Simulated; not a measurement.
# Fe4C4O12, PBE +U: a self-consistent calculation at fixed positions

Program: an electronic-structure code (development build), plane waves with its own PAW datasets. The cell matches entry 9014728 of the Crystallography Open Database, at 1.016 times its volume per atom.

## Input

Lengths are in Å, energies in eV and positions fractional. Keys for the starting density, mixing and convergence are left out.

```yaml
crystal:
  lattice:
    - [2.33081664, -1.34569098, 10.03971244]
    - [-2.33081664, 1.34570103, 5.01985622]
    - [2.33081664, 4.03709304, 0.0]
  atoms:
    - { symbol: Fe, position: [0.0, 0.0, 0.0], spin: 4.0 }
    - { symbol: Fe, position: [0.5, 0.0, 0.5], spin: 4.0 }
    - { symbol: Fe, position: [0.0, 0.5, 0.5], spin: -4.0 }
    - { symbol: Fe, position: [0.5, 0.5, 0.0], spin: -4.0 }
    - { symbol: C, position: [0.25, 0.25, 0.0] }
    - { symbol: C, position: [0.75, 0.25, 0.5] }
    - { symbol: C, position: [0.25, 0.75, 0.5] }
    - { symbol: C, position: [0.75, 0.75, 0.0] }
    - { symbol: O, position: [0.389, 0.972, 0.139] }
    - { symbol: O, position: [0.889, 0.972, 0.639] }
    - { symbol: O, position: [0.111, 0.528, 0.139] }
    - { symbol: O, position: [0.611, 0.528, 0.639] }
    - { symbol: O, position: [0.25, 0.25, 0.722] }
    - { symbol: O, position: [0.75, 0.25, 0.222] }
    - { symbol: O, position: [0.111, 0.028, 0.361] }
    - { symbol: O, position: [0.611, 0.028, 0.861] }
    - { symbol: O, position: [0.389, 0.472, 0.361] }
    - { symbol: O, position: [0.889, 0.472, 0.861] }
    - { symbol: O, position: [0.25, 0.75, 0.778] }
    - { symbol: O, position: [0.75, 0.75, 0.278] }
kpoints:
  mp_grid: { grid: [3, 5, 4], shift: [0.0, 0.5, 0.5] }
magnetization:
  spin_polarized: true
scf:
  occupations: { method: fermi_dirac }
hamiltonian:
  pseudopotentials: { kind: paw }
  xc: pbe
  hubbard:
    projectors: all-electron-ortho-atomic
    sites: [{ species: Fe, l: d, u_eff: 2.36 }]
basis:
  ecutwfc: 420
```

## Result

- Free energy: -25726.8157 eV per cell, -1286.3408 eV per atom (its zero depends on the PAW datasets)
- Energy extrapolated to zero smearing: -25726.8157 eV per cell
- Valence electrons: 152
- k-points at the start of the run: 30
- Spin: collinear
- Total spin moment of the cell: about 0.0 μB

Electrons near each atom are the smooth valence density's integral over a sphere (radii in Å: Fe 1.40, C 1.06, O 0.95). The spheres may overlap, only waves up to 11 Å⁻¹ are summed, and the values aren't ionic charges. The spin moments are the program's own, from other spheres that don't overlap.

| Atom | Electrons | Spin moment, μB |
|---|---|---|
| Fe 1 | 15.41 | 3.41 |
| Fe 2 | 15.41 | 3.41 |
| Fe 3 | 15.41 | -3.41 |
| Fe 4 | 15.41 | -3.41 |
| C 5 | 5.84 | 0.00 |
| C 6 | 5.84 | 0.00 |
| C 7 | 5.84 | 0.00 |
| C 8 | 5.84 | 0.00 |
| O 9 | 5.98 | 0.00 |
| O 10 | 5.98 | 0.00 |
| O 11 | 5.98 | 0.00 |
| O 12 | 5.98 | 0.00 |
| O 13 | 5.98 | 0.00 |
| O 14 | 5.98 | 0.00 |
| O 15 | 5.98 | 0.00 |
| O 16 | 5.98 | 0.00 |
| O 17 | 5.98 | 0.00 |
| O 18 | 5.98 | 0.00 |
| O 19 | 5.98 | 0.00 |
| O 20 | 5.98 | 0.00 |

Long-wave Fourier components of the smooth valence density, as its integral over the cell times exp(-iG·r), in electrons:

| h k l | d, Å | Re | Im |
|---|---|---|---|
| 1 0 1 | 3.899 | -0.06 | 0.00 |
| 1 0 -1 | 3.899 | 0.06 | 0.00 |
| 1 1 1 | 3.558 | 27.0 | 0.00 |
| 2 0 0 | 3.558 | 26.9 | 0.00 |
| 1 1 -1 | 3.558 | 27.0 | 0.00 |
| 3 1 1 | 2.753 | 61.2 | 0.00 |
| 2 2 0 | 2.753 | 61.3 | 0.00 |
| 3 1 -1 | 2.753 | 61.2 | 0.00 |
| 4 2 0 | 2.510 | -12.6 | 0.00 |
| 3 2 1 | 2.414 | -0.35 | 0.00 |
| 3 2 -1 | 2.414 | 0.35 | 0.00 |
| 0 0 2 | 2.331 | 25.3 | 0.00 |
| 1 -1 -1 | 2.331 | 25.2 | 0.00 |
| 1 -1 1 | 2.331 | 25.2 | 0.00 |

This state isn't known to be the ground state.
